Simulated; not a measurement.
# ThTe, PBE: a self-consistent calculation at fixed positions

Program: an electronic-structure code (development build), plane waves with its own PAW datasets. The cell is disordered. It was generated, and needn't be a real material.

## Input

Lengths are in Å, energies in eV and positions fractional. Keys for the starting density, mixing and convergence are left out.

```yaml
crystal:
  lattice:
    - [3.765496, -0.370541, 0.665051]
    - [0.335039, 4.2216, -0.757391]
    - [-0.216392, -1.369832, 4.095734]
  atoms:
    - { symbol: Th, position: [0.664686, 0.438541, 0.804503] }
    - { symbol: Te, position: [0.14406, 0.072666, 0.103115] }
kpoints:
  mp_grid: { grid: [5, 5, 5], shift: [0.0, 0.0, 0.5] }
magnetization:
  spin_polarized: false
scf:
  occupations: { method: fermi_dirac }
  lower_state_search: "off"
hamiltonian:
  pseudopotentials: { kind: paw }
  xc: pbe
basis:
  ecutwfc: 420
```

## Result

- Free energy: -20215.1676 eV per cell, -10107.5838 eV per atom (its zero depends on the PAW datasets)
- Energy extrapolated to zero smearing: -20215.1380 eV per cell
- Valence electrons: 28
- k-points at the start of the run: 63
- Spin: not polarised

Electrons near each atom are the smooth valence density's integral over a sphere (radii in Å: Th 1.40, Te 1.40). The spheres may overlap, only waves up to 11 Å⁻¹ are summed, and the values aren't ionic charges.

| Atom | Electrons |
|---|---|
| Th 1 | 8.60 |
| Te 2 | 14.36 |

Long-wave Fourier components of the smooth valence density, as its integral over the cell times exp(-iG·r), in electrons:

| h k l | d, Å | Re | Im |
|---|---|---|---|
| 1 0 0 | 3.800 | 4.07 | -3.96 |
| 0 1 0 | 3.769 | 4.83 | -6.99 |
| 0 0 1 | 3.753 | 10.7 | -1.46 |
| 0 1 -1 | 3.688 | 7.18 | 6.12 |
| 1 0 1 | 2.878 | -3.22 | -9.77 |
| 1 -1 1 | 2.810 | 7.23 | -8.54 |
| 1 1 0 | 2.709 | 4.10 | -10.1 |
| 1 -1 0 | 2.644 | 7.92 | -6.34 |
| 1 1 -1 | 2.509 | 5.21 | -7.38 |
| 1 0 -1 | 2.502 | 9.06 | -0.17 |
| 0 1 1 | 2.186 | 3.08 | -7.62 |
| 0 2 -1 | 2.148 | 7.68 | -2.39 |
| 0 1 -2 | 2.139 | 5.09 | 6.19 |
| 1 -1 2 | 1.991 | -0.52 | -4.96 |

This state isn't known to be the ground state.
